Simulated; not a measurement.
# Ba2CuCO5, r2SCANh: a self-consistent calculation at fixed positions

Program: an electronic-structure code (development build), plane waves with its own PAW datasets. The cell is a crystal's, with a point defect. It was generated, and needn't be a real material.

## Input

Lengths are in Å, energies in eV and positions fractional. Keys for the starting density, mixing and convergence are left out.

```yaml
crystal:
  lattice:
    - [0.015465, 3.89731, 3.830236]
    - [4.039806, -0.010497, 3.856198]
    - [4.015343, 3.898809, 0.013966]
  atoms:
    - { symbol: Ba, position: [0.271117, 0.198695, 0.249852] }
    - { symbol: Ba, position: [0.747555, 0.794895, 0.693932] }
    - { symbol: Cu, position: [0.981892, 0.978107, 0.04812] }
    - { symbol: C, position: [0.537868, 0.514398, 0.440431] }
    - { symbol: O, position: [0.741242, 0.280404, 0.238651] }
    - { symbol: O, position: [0.287167, 0.752801, 0.244443] }
    - { symbol: O, position: [0.248729, 0.749059, 0.725578] }
    - { symbol: O, position: [0.291001, 0.305707, 0.734297] }
    - { symbol: O, position: [0.745501, 0.723579, 0.238741] }
kpoints:
  mp_grid: { grid: [2, 2, 2], shift: [0, 0, 0] }
magnetization:
  spin_polarized: false
scf:
  occupations: { method: fermi_dirac }
hamiltonian:
  pseudopotentials: { kind: paw }
  xc: r2scanh
basis:
  ecutwfc: 500
```

## Result

The hybrid ran on the mesh above. Its free energy and density were then corrected to a 4×4×4 mesh, by adding the change that an r2SCAN run showed between the two meshes.

- Free energy: -21648.3913 eV per cell, -2405.3768 eV per atom (its zero depends on the PAW datasets)
- Valence electrons: 73
- k-points at the start of the run: 8
- Spin: not polarised

Electrons near each atom are the smooth valence density's integral over a sphere (radii in Å: Ba 1.40, Cu 1.40, C 1.06, O 0.95). The spheres may overlap, only waves up to 11 Å⁻¹ are summed, and the values aren't ionic charges.

| Atom | Electrons |
|---|---|
| Ba 1 | 7.49 |
| Ba 2 | 7.43 |
| Cu 3 | 18.79 |
| C 4 | 3.40 |
| O 5 | 5.67 |
| O 6 | 5.67 |
| O 7 | 5.54 |
| O 8 | 5.51 |
| O 9 | 5.71 |

Long-wave Fourier components of the smooth valence density, as its integral over the cell times exp(-iG·r), in electrons:

| h k l | d, Å | Re | Im |
|---|---|---|---|
| 0 1 0 | 4.547 | 13.5 | 8.46 |
| 1 1 1 | 4.531 | 6.71 | -5.96 |
| 0 0 1 | 4.510 | 10.8 | -11.9 |
| 1 0 0 | 4.507 | 9.82 | -2.67 |
| 0 1 1 | 4.020 | 12.8 | -4.14 |
| 1 0 1 | 3.903 | 23.6 | -1.67 |
| 1 1 0 | 3.836 | 13.8 | 3.61 |
| 1 -1 0 | 2.803 | 17.1 | -1.42 |
| 1 1 2 | 2.797 | 15.7 | -3.24 |
| 1 2 1 | 2.789 | 10.4 | 2.82 |
| 1 0 -1 | 2.761 | 7.25 | 4.55 |
| 0 1 -1 | 2.740 | 15.2 | 4.30 |
| 2 1 1 | 2.732 | 18.8 | 5.20 |
| 0 2 1 | 2.416 | 8.21 | 3.04 |

This state isn't known to be the ground state.
